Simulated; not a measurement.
# Ca2H2N4, a composed functional: a self-consistent calculation at fixed positions

Program: an electronic-structure code (development build), plane waves with its own PAW datasets. The cell is a known structure type with other elements put in, at an estimated volume. It was generated, and needn't be a real material.

## Input

Lengths are in Å, energies in eV and positions fractional. Keys for the starting density, mixing and convergence are left out.

```yaml
crystal:
  lattice:
    - [3.724777, 0.0, 0.0]
    - [0.0, 3.419339, 0.0]
    - [0.0, 0.0, 7.137304]
  atoms:
    - { symbol: Ca, position: [0.086, 0.0, 0.849] }
    - { symbol: Ca, position: [0.586, 0.5, 0.151] }
    - { symbol: H, position: [0.082, 0.0, 0.41] }
    - { symbol: H, position: [0.582, 0.5, 0.59] }
    - { symbol: "N", position: [0.5884, 0.0, 0.4726] }
    - { symbol: "N", position: [0.0884, 0.5, 0.5274] }
    - { symbol: "N", position: [0.1197, 0.0, 0.1627] }
    - { symbol: "N", position: [0.6197, 0.5, 0.8373] }
kpoints:
  mp_grid: { grid: [5, 5, 3], shift: [0.5, 0.5, 0.0] }
magnetization:
  spin_polarized: false
scf:
  occupations: { method: fermi_dirac }
  lower_state_search: "off"
hamiltonian:
  pseudopotentials: { kind: paw }
  xc: { exchange: pbe, correlation: lda }
basis:
  ecutwfc: 420
```

## Result

- Free energy: -5262.1064 eV per cell, -657.7633 eV per atom (its zero depends on the PAW datasets)
- Energy extrapolated to zero smearing: -5261.9790 eV per cell
- Valence electrons: 42
- k-points at the start of the run: 18
- Spin: not polarised

Electrons near each atom are the smooth valence density's integral over a sphere (radii in Å: Ca 1.40, H 0.66, N 1.02). The spheres may overlap, only waves up to 11 Å⁻¹ are summed, and the values aren't ionic charges.

| Atom | Electrons |
|---|---|
| Ca 1 | 8.64 |
| Ca 2 | 8.64 |
| H 3 | 0.44 |
| H 4 | 0.44 |
| N 5 | 4.27 |
| N 6 | 4.27 |
| N 7 | 4.63 |
| N 8 | 4.63 |

Long-wave Fourier components of the smooth valence density, as its integral over the cell times exp(-iG·r), in electrons:

| h k l | d, Å | Re | Im |
|---|---|---|---|
| 0 0 1 | 7.137 | 4.49 | 0.00 |
| 0 0 2 | 3.569 | -0.23 | 0.00 |
| 1 0 1 | 3.302 | 1.09 | 4.33 |
| 1 0 -1 | 3.302 | -1.09 | -4.33 |
| 0 1 1 | 3.084 | 0.00 | 1.63 |
| 0 1 -1 | 3.084 | 0.00 | -1.63 |
| 1 0 2 | 2.577 | 0.52 | 3.23 |
| 1 0 -2 | 2.577 | -0.52 | -3.23 |
| 1 1 0 | 2.519 | 8.51 | -6.42 |
| 1 -1 0 | 2.519 | 8.51 | -6.42 |
| 0 1 2 | 2.469 | 0.00 | 6.51 |
| 0 1 -2 | 2.469 | 0.00 | -6.51 |
| 0 0 3 | 2.379 | -18.4 | 0.00 |
| 1 1 1 | 2.375 | 10.3 | -6.98 |

This state isn't known to be the ground state.
